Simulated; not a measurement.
# S4Li2Ta2, RPBE with spin-orbit coupling: a self-consistent calculation at fixed positions

Program: an electronic-structure code (development build), plane waves with its own PAW datasets. The cell is a known structure type with other elements put in, then strained and with its atoms displaced. It was generated, and needn't be a real material.

## Input

Lengths are in Å, energies in eV and positions fractional. Keys for the starting density, mixing and convergence are left out.

```yaml
crystal:
  lattice:
    - [1.623515, 2.90384, 0.021807]
    - [-1.636031, 2.911066, 0.119864]
    - [-0.379746, 0.316763, 12.333017]
  atoms:
    - { symbol: S, position: [0.356963, 0.370422, 0.11175] }
    - { symbol: S, position: [0.714674, 0.604298, 0.626303] }
    - { symbol: S, position: [0.369393, 0.306937, 0.370882] }
    - { symbol: S, position: [0.646173, 0.697072, 0.882032] }
    - { symbol: Li, position: [0.02669, 0.996787, 0.003001] }
    - { symbol: Li, position: [0.956038, 0.062244, 0.501236] }
    - { symbol: Ta, position: [0.140302, 0.882903, 0.242531] }
    - { symbol: Ta, position: [0.002488, 0.911705, 0.752756] }
kpoints:
  mp_grid: { grid: [6, 6, 2], shift: [0.5, 0.0, 0.0] }
magnetization:
  noncollinear: true
  spin_orbit: true
scf:
  occupations: { method: fermi_dirac, width: 0.0446 }
hamiltonian:
  pseudopotentials: { kind: paw_fr }
  xc: rpbe
total_charge: -1
basis:
  ecutwfc: 420
```

## Result

- Free energy: -23961.4331 eV per cell, -2995.1791 eV per atom (its zero depends on the PAW datasets)
- Energy extrapolated to zero smearing: -23961.4213 eV per cell
- Valence electrons: 57
- k-points at the start of the run: 36
- Spin: spinor wavefunctions, with every site's spin moment under 0.01 μB

Electrons near each atom are the smooth valence density's integral over a sphere (radii in Å: S 1.32, Li 1.40, Ta 1.40). The spheres may overlap, only waves up to 11 Å⁻¹ are summed, and the values aren't ionic charges.

| Atom | Electrons |
|---|---|
| S 1 | 5.79 |
| S 2 | 5.75 |
| S 3 | 5.80 |
| S 4 | 5.79 |
| Li 5 | 3.55 |
| Li 6 | 3.22 |
| Ta 7 | 11.65 |
| Ta 8 | 11.63 |

Long-wave Fourier components of the smooth valence density, as its integral over the cell times exp(-iG·r), in electrons:

| h k l | d, Å | Re | Im |
|---|---|---|---|
| 0 0 1 | 12.305 | 1.45 | 0.08 |
| 0 0 2 | 6.152 | -15.6 | -0.73 |
| 0 0 3 | 4.102 | -0.23 | -0.24 |
| 0 0 4 | 3.076 | 6.34 | -0.01 |
| 1 1 0 | 2.905 | 11.4 | 2.25 |
| 1 1 1 | 2.859 | 2.58 | -1.13 |
| 0 1 0 | 2.842 | 7.99 | 6.47 |
| 1 0 0 | 2.837 | 8.44 | -4.00 |
| 0 1 1 | 2.817 | -3.81 | 2.39 |
| 1 1 -1 | 2.796 | -1.23 | 1.76 |
| 1 0 -1 | 2.782 | 9.39 | -4.38 |
| 1 0 1 | 2.748 | -9.92 | 1.42 |
| 0 1 -1 | 2.723 | 4.49 | 1.27 |
| 1 1 2 | 2.679 | -7.25 | -3.92 |

This state isn't known to be the ground state.
